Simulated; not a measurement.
# Ag15Na8, r2SCAN: a self-consistent calculation at fixed positions

Program: an electronic-structure code (development build), plane waves with its own PAW datasets. The cell is a crystal's, with a point defect. It was generated, and needn't be a real material.

## Input

Lengths are in Å, energies in eV and positions fractional. Keys for the starting density, mixing and convergence are left out.

```yaml
crystal:
  lattice:
    - [-8.046678, 0.000782, -0.002883]
    - [0.002883, -0.003541, 8.032413]
    - [-4.022679, 8.030099, 4.011224]
  atoms:
    - { symbol: Ag, position: [0.063994, 0.3204, 0.627021] }
    - { symbol: Ag, position: [0.560025, 0.815247, 0.621831] }
    - { symbol: Ag, position: [0.810968, 0.568596, 0.117651] }
    - { symbol: Ag, position: [0.312499, 0.062974, 0.127069] }
    - { symbol: Ag, position: [0.940372, 0.437629, 0.875697] }
    - { symbol: Ag, position: [0.433528, 0.928973, 0.884795] }
    - { symbol: Ag, position: [0.186628, 0.188604, 0.375299] }
    - { symbol: Ag, position: [0.68902, 0.684653, 0.372298] }
    - { symbol: Ag, position: [0.428347, 0.436384, 0.372271] }
    - { symbol: Ag, position: [0.943006, 0.939523, 0.370989] }
    - { symbol: Ag, position: [0.688556, 0.191666, 0.870301] }
    - { symbol: Ag, position: [0.313789, 0.064718, 0.620271] }
    - { symbol: Ag, position: [0.804337, 0.560141, 0.633554] }
    - { symbol: Ag, position: [0.570342, 0.816811, 0.123493] }
    - { symbol: Ag, position: [0.059493, 0.309446, 0.128354] }
    - { symbol: Na, position: [0.998979, 0.995671, 0.000449] }
    - { symbol: Na, position: [0.501969, 0.509669, 0.995914] }
    - { symbol: Na, position: [0.240124, 0.755633, 0.499201] }
    - { symbol: Na, position: [0.753209, 0.255244, 0.499761] }
    - { symbol: Na, position: [0.62082, 0.126417, 0.250909] }
    - { symbol: Na, position: [0.126186, 0.624976, 0.252899] }
    - { symbol: Na, position: [0.865591, 0.871103, 0.749882] }
    - { symbol: Na, position: [0.378547, 0.372254, 0.749791] }
kpoints:
  mp_grid: { grid: [3, 3, 3], shift: [0.0, 0.0, 0.0] }
magnetization:
  spin_polarized: false
scf:
  occupations: { method: fermi_dirac }
  lower_state_search: "off"
hamiltonian:
  pseudopotentials: { kind: paw }
  xc: r2scan
basis:
  ecutwfc: 500
```

## Result

- Free energy: -125968.8830 eV per cell, -5476.9080 eV per atom (its zero depends on the PAW datasets)
- Energy extrapolated to zero smearing: -125968.7991 eV per cell
- Valence electrons: 357
- k-points at the start of the run: 14
- Spin: not polarised

Electrons near each atom are the smooth valence density's integral over a sphere (radii in Å: Ag 1.40, Na 1.40). The spheres may overlap, only waves up to 11 Å⁻¹ are summed, and the values aren't ionic charges.

| Atom | Electrons |
|---|---|
| Ag 1 | 18.07 |
| Ag 2 | 18.03 |
| Ag 3 | 18.04 |
| Ag 4 | 18.07 |
| Ag 5 | 18.05 |
| Ag 6 | 18.03 |
| Ag 7 | 18.08 |
| Ag 8 | 18.06 |
| Ag 9 | 18.07 |
| Ag 10 | 18.07 |
| Ag 11 | 18.07 |
| Ag 12 | 18.04 |
| Ag 13 | 18.07 |
| Ag 14 | 18.08 |
| Ag 15 | 18.04 |
| Na 16 | 8.24 |
| Na 17 | 8.24 |
| Na 18 | 8.24 |
| Na 19 | 8.24 |
| Na 20 | 8.24 |
| Na 21 | 8.24 |
| Na 22 | 8.24 |
| Na 23 | 8.24 |

Long-wave Fourier components of the smooth valence density, as its integral over the cell times exp(-iG·r), in electrons:

| h k l | d, Å | Re | Im |
|---|---|---|---|
| 0 0 1 | 8.031 | -11.2 | -13.2 |
| 1 0 1 | 7.195 | -18.5 | 8.86 |
| 1 0 0 | 7.194 | -6.28 | 15.8 |
| 0 1 0 | 7.187 | 5.87 | -15.3 |
| 0 1 1 | 7.182 | 15.6 | -7.31 |
| 1 -1 0 | 5.687 | 17.5 | -0.25 |
| 1 1 1 | 5.683 | 0.61 | -17.2 |
| 1 -1 1 | 4.643 | -45.8 | -48.7 |
| 1 1 0 | 4.640 | -71.1 | -70.8 |
| 1 -1 -1 | 4.639 | -46.9 | 49.4 |
| 1 1 2 | 4.638 | -48.5 | 46.8 |
| 1 0 2 | 4.458 | -13.6 | -6.45 |
| 1 0 -1 | 4.457 | 8.27 | 17.6 |
| 0 1 -1 | 4.457 | -5.91 | -7.81 |

This state isn't known to be the ground state.
